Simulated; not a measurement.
# Sc2Cu2, PBE: a self-consistent calculation at fixed positions

Program: an electronic-structure code (development build), plane waves with its own PAW datasets. The cell is strained, with displaced atoms. It was generated, and needn't be a real material.

## Input

Lengths are in Å, energies in eV and positions fractional. Keys for the starting density, mixing and convergence are left out.

```yaml
crystal:
  lattice:
    - [3.204832, -0.048989, -3.232347]
    - [-0.008798, 3.233346, 0.040191]
    - [3.181141, 0.031392, 3.208655]
  atoms:
    - { symbol: Sc, position: [0.972691, 0.490869, 0.477127] }
    - { symbol: Sc, position: [0.521286, 0.494486, 0.973986] }
    - { symbol: Cu, position: [0.994958, 0.036659, 0.006197] }
    - { symbol: Cu, position: [0.500004, 0.023226, 0.507486] }
kpoints:
  mp_grid: { grid: [4, 6, 4], shift: [0.5, 0.5, 0.0] }
magnetization:
  spin_polarized: false
scf:
  occupations: { method: fermi_dirac }
  lower_state_search: "off"
hamiltonian:
  pseudopotentials: { kind: paw }
  xc: pbe
basis:
  ecutwfc: 420
```

## Result

- Free energy: -17522.8599 eV per cell, -4380.7150 eV per atom (its zero depends on the PAW datasets)
- Energy extrapolated to zero smearing: -17522.8105 eV per cell
- Valence electrons: 60
- k-points at the start of the run: 48
- Spin: not polarised

Electrons near each atom are the smooth valence density's integral over a sphere (radii in Å: Sc 1.40, Cu 1.40). The spheres may overlap, only waves up to 11 Å⁻¹ are summed, and the values aren't ionic charges.

| Atom | Electrons |
|---|---|
| Sc 1 | 9.65 |
| Sc 2 | 9.64 |
| Cu 3 | 18.63 |
| Cu 4 | 18.63 |

Long-wave Fourier components of the smooth valence density, as its integral over the cell times exp(-iG·r), in electrons:

| h k l | d, Å | Re | Im |
|---|---|---|---|
| 1 0 0 | 4.551 | -0.06 | 3.09 |
| 0 0 1 | 4.518 | -0.02 | 0.30 |
| 0 1 0 | 3.233 | 16.2 | -6.28 |
| 1 0 -1 | 3.220 | 17.0 | 3.57 |
| 1 0 1 | 3.193 | 17.0 | -3.10 |
| 1 -1 0 | 2.662 | -0.37 | 0.01 |
| 0 1 1 | 2.646 | -0.24 | -1.00 |
| 0 1 -1 | 2.612 | -0.16 | -1.01 |
| 1 1 0 | 2.609 | -0.01 | -2.47 |
| 1 -1 -1 | 2.310 | 33.8 | 4.42 |
| 1 -1 1 | 2.278 | 33.9 | 5.18 |
| 2 0 0 | 2.275 | 33.9 | 1.13 |
| 1 1 1 | 2.266 | 33.4 | -3.27 |
| 0 0 2 | 2.259 | 33.7 | 0.72 |

This state isn't known to be the ground state.
